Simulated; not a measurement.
# V2Cr4O8, PBE: a self-consistent calculation at fixed positions

Program: an electronic-structure code (development build), plane waves with its own PAW datasets. The cell is a known structure type with other elements put in, at an estimated volume. It was generated, and needn't be a real material.

## Input

Lengths are in Å, energies in eV and positions fractional. Keys for the starting density, mixing and convergence are left out.

```yaml
crystal:
  lattice:
    - [-2.9890888, 2.9890888, 3.85830705]
    - [2.9890888, -2.9890888, 3.85830705]
    - [2.9890888, 2.9890888, -3.85830705]
  atoms:
    - { symbol: V, position: [0.125, 0.875, 0.25] }
    - { symbol: V, position: [0.875, 0.125, 0.75] }
    - { symbol: Cr, position: [0.0, 0.5, 0.5] }
    - { symbol: Cr, position: [0.5, 0.5, 0.5] }
    - { symbol: Cr, position: [0.5, 0.5, 0.0] }
    - { symbol: Cr, position: [0.5, 0.0, 0.0] }
    - { symbol: O, position: [0.7152, 0.248, 0.4672] }
    - { symbol: O, position: [0.248, 0.2808, 0.5328] }
    - { symbol: O, position: [0.2808, 0.248, 0.0328] }
    - { symbol: O, position: [0.248, 0.7152, 0.9672] }
    - { symbol: O, position: [0.2848, 0.752, 0.5328] }
    - { symbol: O, position: [0.752, 0.2848, 0.0328] }
    - { symbol: O, position: [0.7192, 0.752, 0.9672] }
    - { symbol: O, position: [0.752, 0.7192, 0.4672] }
  symmetry: { detect: false, time_reversal: true }
kpoints:
  mp_grid: { grid: [4, 4, 4], shift: [0.0, 0.0, 0.0] }
magnetization:
  spin_polarized: true
scf:
  occupations: { method: fermi_dirac, width: 0.0235 }
  lower_state_search: "off"
hamiltonian:
  pseudopotentials: { kind: paw }
  xc: pbe
basis:
  ecutwfc: 420
```

## Result

- Free energy: -23880.7124 eV per cell, -1705.7652 eV per atom (its zero depends on the PAW datasets)
- Energy extrapolated to zero smearing: -23880.7084 eV per cell
- Valence electrons: 130
- k-points at the start of the run: 36
- Spin: collinear
- Total spin moment of the cell: about 6.0 μB

Electrons near each atom are the smooth valence density's integral over a sphere (radii in Å: V 1.40, Cr 1.40, O 0.95). The spheres may overlap, only waves up to 11 Å⁻¹ are summed, and the values aren't ionic charges. The spin moments are the program's own, from other spheres that don't overlap.

| Atom | Electrons | Spin moment, μB |
|---|---|---|
| V 1 | 12.81 | 1.72 |
| V 2 | 12.81 | 1.72 |
| Cr 3 | 14.38 | -1.98 |
| Cr 4 | 14.36 | 2.43 |
| Cr 5 | 14.38 | -1.98 |
| Cr 6 | 14.36 | 2.43 |
| O 7 | 5.82 | -0.01 |
| O 8 | 5.82 | -0.01 |
| O 9 | 5.82 | -0.01 |
| O 10 | 5.82 | -0.01 |
| O 11 | 5.82 | -0.01 |
| O 12 | 5.82 | -0.01 |
| O 13 | 5.82 | -0.01 |
| O 14 | 5.82 | -0.01 |

Long-wave Fourier components of the smooth valence density, as its integral over the cell times exp(-iG·r), in electrons:

| h k l | d, Å | Re | Im |
|---|---|---|---|
| 0 1 0 | 4.726 | -12.4 | 0.00 |
| 0 1 -1 | 4.726 | 12.4 | 0.00 |
| 1 0 0 | 4.726 | -12.4 | 0.00 |
| 1 0 -1 | 4.726 | -12.4 | 0.00 |
| 1 -1 1 | 2.989 | -18.2 | 0.00 |
| 1 -1 -1 | 2.989 | 18.1 | 0.00 |
| 0 2 -1 | 2.850 | -15.9 | 0.00 |
| 1 1 0 | 2.850 | 15.9 | 0.00 |
| 1 1 -2 | 2.850 | -15.9 | 0.00 |
| 2 0 -1 | 2.850 | 15.9 | 0.00 |
| 0 1 1 | 2.526 | 23.6 | 0.00 |
| 0 1 -2 | 2.526 | -23.6 | 0.00 |
| 1 0 1 | 2.526 | -23.6 | 0.00 |
| 1 0 -2 | 2.526 | -23.6 | 0.00 |

This state isn't known to be the ground state.
